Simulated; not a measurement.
# Pb2, PBE: a self-consistent calculation at fixed positions

Program: an electronic-structure code (development build), plane waves with its own PAW datasets. The system is an isolated atom, molecule or cluster in a periodic box.

## Input

Lengths are in Å, energies in eV and positions fractional. Keys for the starting density, mixing and convergence are left out.

```yaml
crystal:
  lattice:
    - [9.579999, 0.0, 0.0]
    - [0.0, 7.522869, 0.0]
    - [0.0, 0.0, 8.759143]
  atoms:
    - { symbol: Pb, position: [0.309153, 0.302366, 0.449342] }
    - { symbol: Pb, position: [0.998458, 0.139605, 0.176422] }
kpoints:
  mp_grid: { grid: [1, 1, 1], shift: [0.0, 0.0, 0.0] }
magnetization:
  spin_polarized: false
scf:
  occupations: { method: fermi_dirac }
  lower_state_search: "off"
hamiltonian:
  pseudopotentials: { kind: paw }
  xc: pbe
basis:
  ecutwfc: 420
```

## Result

- Free energy: -23807.7710 eV per cell, -11903.8855 eV per atom (its zero depends on the PAW datasets)
- Energy extrapolated to zero smearing: -23807.5992 eV per cell
- Valence electrons: 28
- k-points at the start of the run: 1
- Spin: not polarised

Electrons near each atom are the smooth valence density's integral over a sphere (radii in Å: Pb 1.40). The spheres may overlap, only waves up to 11 Å⁻¹ are summed, and the values aren't ionic charges.

| Atom | Electrons |
|---|---|
| Pb 1 | 11.83 |
| Pb 2 | 11.83 |

Long-wave Fourier components of the smooth valence density, as its integral over the cell times exp(-iG·r), in electrons:

| h k l | d, Å | Re | Im |
|---|---|---|---|
| 1 0 0 | 9.580 | 8.27 | -12.0 |
| 0 0 1 | 8.759 | -6.45 | -15.5 |
| 0 1 0 | 7.523 | 3.93 | -21.3 |
| 1 0 1 | 6.464 | 5.79 | 1.23 |
| 1 0 -1 | 6.464 | 12.8 | 19.9 |
| 1 1 0 | 5.917 | -1.43 | -1.44 |
| 1 -1 0 | 5.917 | 18.9 | 8.49 |
| 0 1 1 | 5.707 | -4.56 | 0.99 |
| 0 1 -1 | 5.707 | 18.1 | 11.8 |
| 1 1 1 | 4.903 | 5.57 | -13.5 |
| 1 1 -1 | 4.903 | 16.1 | -6.58 |
| 1 -1 1 | 4.903 | 0.14 | -5.31 |
| 1 -1 -1 | 4.903 | -14.5 | 13.6 |
| 2 0 0 | 4.790 | 2.72 | 7.19 |

This state isn't known to be the ground state.
